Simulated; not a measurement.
# Sr4Mg4, a composed functional: a self-consistent calculation at fixed positions

Program: an electronic-structure code (development build), plane waves with its own PAW datasets. The cell is strained, with displaced atoms. It was generated, and needn't be a real material.

## Input

Lengths are in Å, energies in eV and positions fractional. Keys for the starting density, mixing and convergence are left out.

```yaml
crystal:
  lattice:
    - [3.976203, -0.013785, -3.959338]
    - [-0.01516, 7.917858, 0.01241]
    - [4.009487, -0.001375, 3.992622]
  atoms:
    - { symbol: Sr, position: [0.993653, 0.24334, 0.5164] }
    - { symbol: Sr, position: [0.987239, 0.746309, 0.497082] }
    - { symbol: Sr, position: [0.490532, 0.25781, 0.013257] }
    - { symbol: Sr, position: [0.487644, 0.743368, 0.000765] }
    - { symbol: Mg, position: [0.004332, 0.999522, 0.999619] }
    - { symbol: Mg, position: [0.995907, 0.50625, 0.993839] }
    - { symbol: Mg, position: [0.475051, 0.006072, 0.499649] }
    - { symbol: Mg, position: [0.496856, 0.491127, 0.513223] }
kpoints:
  mp_grid: { grid: [3, 3, 3], shift: [0.0, 0.0, 0.5] }
magnetization:
  spin_polarized: false
scf:
  occupations: { method: gaussian, width: 0.0965 }
  lower_state_search: "off"
hamiltonian:
  pseudopotentials: { kind: paw }
  xc: { exchange: r2scan, correlation: pbe }
basis:
  ecutwfc: 500
```

## Result

- Free energy: -21924.2358 eV per cell, -2740.5295 eV per atom (its zero depends on the PAW datasets)
- Energy extrapolated to zero smearing: -21924.2185 eV per cell
- Valence electrons: 80
- k-points at the start of the run: 14
- Spin: not polarised

Electrons near each atom are the smooth valence density's integral over a sphere (radii in Å: Sr 1.40, Mg 1.40). The spheres may overlap, only waves up to 11 Å⁻¹ are summed, and the values aren't ionic charges.

| Atom | Electrons |
|---|---|
| Sr 1 | 8.06 |
| Sr 2 | 8.05 |
| Sr 3 | 8.05 |
| Sr 4 | 8.05 |
| Mg 5 | 8.84 |
| Mg 6 | 8.85 |
| Mg 7 | 8.84 |
| Mg 8 | 8.85 |

Long-wave Fourier components of the smooth valence density, as its integral over the cell times exp(-iG·r), in electrons:

| h k l | d, Å | Re | Im |
|---|---|---|---|
| 0 1 0 | 7.918 | -0.61 | -0.48 |
| 0 0 1 | 5.658 | 0.04 | 1.06 |
| 1 0 0 | 5.611 | 0.11 | -1.71 |
| 0 1 -1 | 4.605 | -1.07 | 2.11 |
| 0 1 1 | 4.603 | -0.44 | 0.17 |
| 1 -1 0 | 4.589 | 1.05 | -2.71 |
| 1 1 0 | 4.567 | 0.61 | -0.42 |
| 1 0 1 | 3.993 | 7.57 | 0.56 |
| 1 0 -1 | 3.976 | 7.70 | -0.89 |
| 0 2 0 | 3.959 | 7.63 | -0.99 |
| 1 -1 1 | 3.571 | -1.06 | 1.42 |
| 1 1 1 | 3.560 | 1.72 | 0.68 |
| 1 -1 -1 | 3.558 | 1.01 | 0.77 |
| 1 1 -1 | 3.549 | -0.32 | -0.18 |

This state isn't known to be the ground state.
